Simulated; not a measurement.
# SrNiLa2O5, PBEsol: a self-consistent calculation at fixed positions

Program: an electronic-structure code (development build), plane waves with its own PAW datasets. The cell is a known structure type with other elements put in, at an estimated volume. It was generated, and needn't be a real material.

## Input

Lengths are in Å, energies in eV and positions fractional. Keys for the starting density, mixing and convergence are left out.

```yaml
crystal:
  lattice:
    - [0.0, 5.92183, 0.0]
    - [3.808388, 0.0, 0.0]
    - [1.904194, 2.960915, -5.810128]
  atoms:
    - { symbol: Sr, position: [0.0, 0.0, 0.0] }
    - { symbol: Ni, position: [0.5, 0.5, 0.0] }
    - { symbol: La, position: [0.7026, 0.2026, 0.5948] }
    - { symbol: La, position: [0.2974, 0.7974, 0.4052] }
    - { symbol: O, position: [0.115, 0.356, 0.288] }
    - { symbol: O, position: [0.597, 0.356, 0.288] }
    - { symbol: O, position: [0.885, 0.644, 0.712] }
    - { symbol: O, position: [0.403, 0.644, 0.712] }
    - { symbol: O, position: [0.5, 0.0, 0.0] }
kpoints:
  mp_grid: { grid: [4, 5, 3], shift: [0.5, 0.0, 0.5] }
magnetization:
  spin_polarized: false
scf:
  occupations: { method: fermi_dirac }
  lower_state_search: "off"
hamiltonian:
  pseudopotentials: { kind: paw }
  xc: pbesol
basis:
  ecutwfc: 420
```

## Result

- Free energy: -24434.3955 eV per cell, -2714.9328 eV per atom (its zero depends on the PAW datasets)
- Energy extrapolated to zero smearing: -24434.3094 eV per cell
- Valence electrons: 80
- k-points at the start of the run: 30
- Spin: not polarised

Electrons near each atom are the smooth valence density's integral over a sphere (radii in Å: Sr 1.40, Ni 1.38, La 1.40, O 0.95). The spheres may overlap, only waves up to 11 Å⁻¹ are summed, and the values aren't ionic charges.

| Atom | Electrons |
|---|---|
| Sr 1 | 7.94 |
| Ni 2 | 17.99 |
| La 3 | 8.45 |
| La 4 | 8.45 |
| O 5 | 5.63 |
| O 6 | 5.63 |
| O 7 | 5.63 |
| O 8 | 5.63 |
| O 9 | 5.74 |

Long-wave Fourier components of the smooth valence density, as its integral over the cell times exp(-iG·r), in electrons:

| h k l | d, Å | Re | Im |
|---|---|---|---|
| 0 0 1 | 5.810 | 11.0 | 0.00 |
| 1 0 0 | 5.276 | -19.7 | 0.00 |
| 1 0 1 | 5.276 | -19.7 | 0.00 |
| 0 1 0 | 3.619 | -13.3 | 0.00 |
| 0 1 1 | 3.619 | -13.3 | 0.00 |
| 1 0 2 | 3.242 | -5.45 | 0.00 |
| 1 0 -1 | 3.242 | -5.45 | 0.00 |
| 1 1 1 | 3.203 | 5.99 | 0.00 |
| 1 -1 0 | 3.203 | 5.99 | 0.00 |
| 2 0 1 | 2.961 | 12.5 | 0.00 |
| 0 0 2 | 2.905 | 9.32 | 0.00 |
| 1 1 0 | 2.805 | 18.9 | 0.00 |
| 1 1 2 | 2.805 | 18.9 | 0.00 |
| 1 -1 1 | 2.805 | 18.9 | 0.00 |

This state isn't known to be the ground state.
